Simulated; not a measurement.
# In4As4Ca2, PBE: a self-consistent calculation at fixed positions

Program: an electronic-structure code (development build), plane waves with its own PAW datasets. The cell is a slab in vacuum. It was generated, and needn't be a real material.

## Input

Lengths are in Å, energies in eV and positions fractional. Keys for the starting density, mixing and convergence are left out.

```yaml
crystal:
  lattice:
    - [4.169341, 0.0, 0.0]
    - [0.25947, 17.506572, 0.0]
    - [0.0, 0.0, 16.92169838]
  atoms:
    - { symbol: In, position: [0.267371, 0.175793, 0.54547283] }
    - { symbol: In, position: [0.279871, 0.665177, 0.42711192] }
    - { symbol: In, position: [0.203209, 0.320749, 0.5604753] }
    - { symbol: In, position: [0.30572, 0.847647, 0.42517326] }
    - { symbol: As, position: [0.163763, 0.608109, 0.58204477] }
    - { symbol: As, position: [0.232996, 0.089525, 0.41795523] }
    - { symbol: As, position: [0.25964, 0.876031, 0.56961853] }
    - { symbol: As, position: [0.267052, 0.397081, 0.42148251] }
    - { symbol: Ca, position: [0.824793, 0.990975, 0.48997976] }
    - { symbol: Ca, position: [0.71985, 0.494486, 0.47554755] }
kpoints:
  mp_grid: { grid: [4, 1, 1], shift: [0.0, 0.0, 0.0] }
magnetization:
  spin_polarized: false
scf:
  occupations: { method: fermi_dirac }
hamiltonian:
  pseudopotentials: { kind: paw }
  xc: pbe
basis:
  ecutwfc: 420
efield:
  axis: 3
  dipole_correction: true
  amplitude: -0.271
```

## Result

- Free energy: -45445.1583 eV per cell, -4544.5158 eV per atom (its zero depends on the PAW datasets)
- Energy extrapolated to zero smearing: -45444.9749 eV per cell
- Valence electrons: 132
- k-points at the start of the run: 3
- Spin: not polarised

Electrons near each atom are the smooth valence density's integral over a sphere (radii in Å: In 1.40, As 1.40, Ca 1.40). The spheres may overlap, only waves up to 11 Å⁻¹ are summed, and the values aren't ionic charges.

| Atom | Electrons |
|---|---|
| In 1 | 11.43 |
| In 2 | 11.28 |
| In 3 | 11.41 |
| In 4 | 11.40 |
| As 5 | 13.64 |
| As 6 | 13.83 |
| As 7 | 13.83 |
| As 8 | 13.86 |
| Ca 9 | 8.42 |
| Ca 10 | 8.40 |

Long-wave Fourier components of the smooth valence density, as the integral over the cell of the density times exp(-iG·r), in electrons:

| h k l | d, Å | Re | Im |
|---|---|---|---|
| 0 1 0 | 17.507 | 0.82 | 1.63 |
| 0 0 1 | 16.922 | -118 | -5.77 |
| 0 1 1 | 12.167 | -1.64 | -2.38 |
| 0 1 -1 | 12.167 | -0.76 | 1.29 |
| 0 2 0 | 8.753 | 6.54 | 3.36 |
| 0 0 2 | 8.461 | 81.9 | 9.08 |
| 0 2 1 | 7.775 | -5.68 | -8.87 |
| 0 2 -1 | 7.775 | -7.43 | 2.16 |
| 0 1 2 | 7.618 | 2.32 | 0.24 |
| 0 1 -2 | 7.618 | 2.00 | -4.53 |
| 0 2 2 | 6.083 | 5.35 | 13.3 |
| 0 2 -2 | 6.083 | 7.87 | -6.85 |
| 0 3 0 | 5.835 | 0.17 | 4.00 |
| 0 0 3 | 5.641 | -36.0 | -8.76 |

This state isn't known to be the ground state.
